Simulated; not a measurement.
# ThCl6Cs2, LDA: a self-consistent calculation at fixed positions

Program: an electronic-structure code (development build), plane waves with its own PAW datasets. The cell is strained, with displaced atoms. It was generated, and needn't be a real material.

## Input

Lengths are in Å, energies in eV and positions fractional. Keys for the starting density, mixing and convergence are left out.

```yaml
crystal:
  lattice:
    - [7.500246, 0.000992, -0.032714]
    - [-3.749264, 6.465585, 0.017727]
    - [-0.025943, 0.001254, 5.930367]
  atoms:
    - { symbol: Th, position: [0.984729, 0.965007, 0.993774] }
    - { symbol: Cl, position: [0.16065, 0.801253, 0.224186] }
    - { symbol: Cl, position: [0.185564, 0.361392, 0.331555] }
    - { symbol: Cl, position: [0.691822, 0.88533, 0.269475] }
    - { symbol: Cl, position: [0.781185, 0.156964, 0.766044] }
    - { symbol: Cl, position: [0.354986, 0.209767, 0.744958] }
    - { symbol: Cl, position: [0.783081, 0.601253, 0.745778] }
    - { symbol: Cs, position: [0.37568, 0.691287, 0.755993] }
    - { symbol: Cs, position: [0.670081, 0.368459, 0.215812] }
kpoints:
  mp_grid: { grid: [3, 3, 3], shift: [0.0, 0.5, 0.5] }
magnetization:
  spin_polarized: false
scf:
  occupations: { method: fermi_dirac }
  lower_state_search: "off"
hamiltonian:
  pseudopotentials: { kind: paw }
  xc: lda
basis:
  ecutwfc: 420
```

## Result

- Free energy: -30164.2462 eV per cell, -3351.5829 eV per atom (its zero depends on the PAW datasets)
- Energy extrapolated to zero smearing: -30164.2462 eV per cell
- Valence electrons: 72
- k-points at the start of the run: 14
- Spin: not polarised

Electrons near each atom are the smooth valence density's integral over a sphere (radii in Å: Th 1.40, Cl 1.28, Cs 1.40). The spheres may overlap, only waves up to 11 Å⁻¹ are summed, and the values aren't ionic charges.

| Atom | Electrons |
|---|---|
| Th 1 | 8.47 |
| Cl 2 | 6.22 |
| Cl 3 | 6.13 |
| Cl 4 | 6.22 |
| Cl 5 | 6.17 |
| Cl 6 | 6.16 |
| Cl 7 | 6.19 |
| Cs 8 | 6.68 |
| Cs 9 | 6.68 |

Long-wave Fourier components of the smooth valence density, as its integral over the cell times exp(-iG·r), in electrons:

| h k l | d, Å | Re | Im |
|---|---|---|---|
| 1 0 0 | 6.489 | 2.92 | 4.04 |
| 1 -1 0 | 6.487 | 6.87 | -0.83 |
| 0 1 0 | 6.466 | 4.09 | 0.87 |
| 0 0 1 | 5.930 | 7.63 | 1.32 |
| 1 -1 -1 | 4.394 | 3.12 | -5.37 |
| 1 0 -1 | 4.394 | 7.28 | 7.83 |
| 0 1 1 | 4.371 | 9.66 | 2.17 |
| 0 1 -1 | 4.370 | 5.07 | 3.45 |
| 1 0 1 | 4.362 | 3.97 | -1.71 |
| 1 -1 1 | 4.360 | 4.15 | -3.78 |
| 2 -1 0 | 3.750 | 5.29 | -2.32 |
| 1 1 0 | 3.738 | 5.85 | 4.00 |
| 1 -2 0 | 3.737 | 4.34 | 5.76 |
| 2 0 0 | 3.244 | -13.0 | -0.57 |

This state isn't known to be the ground state.
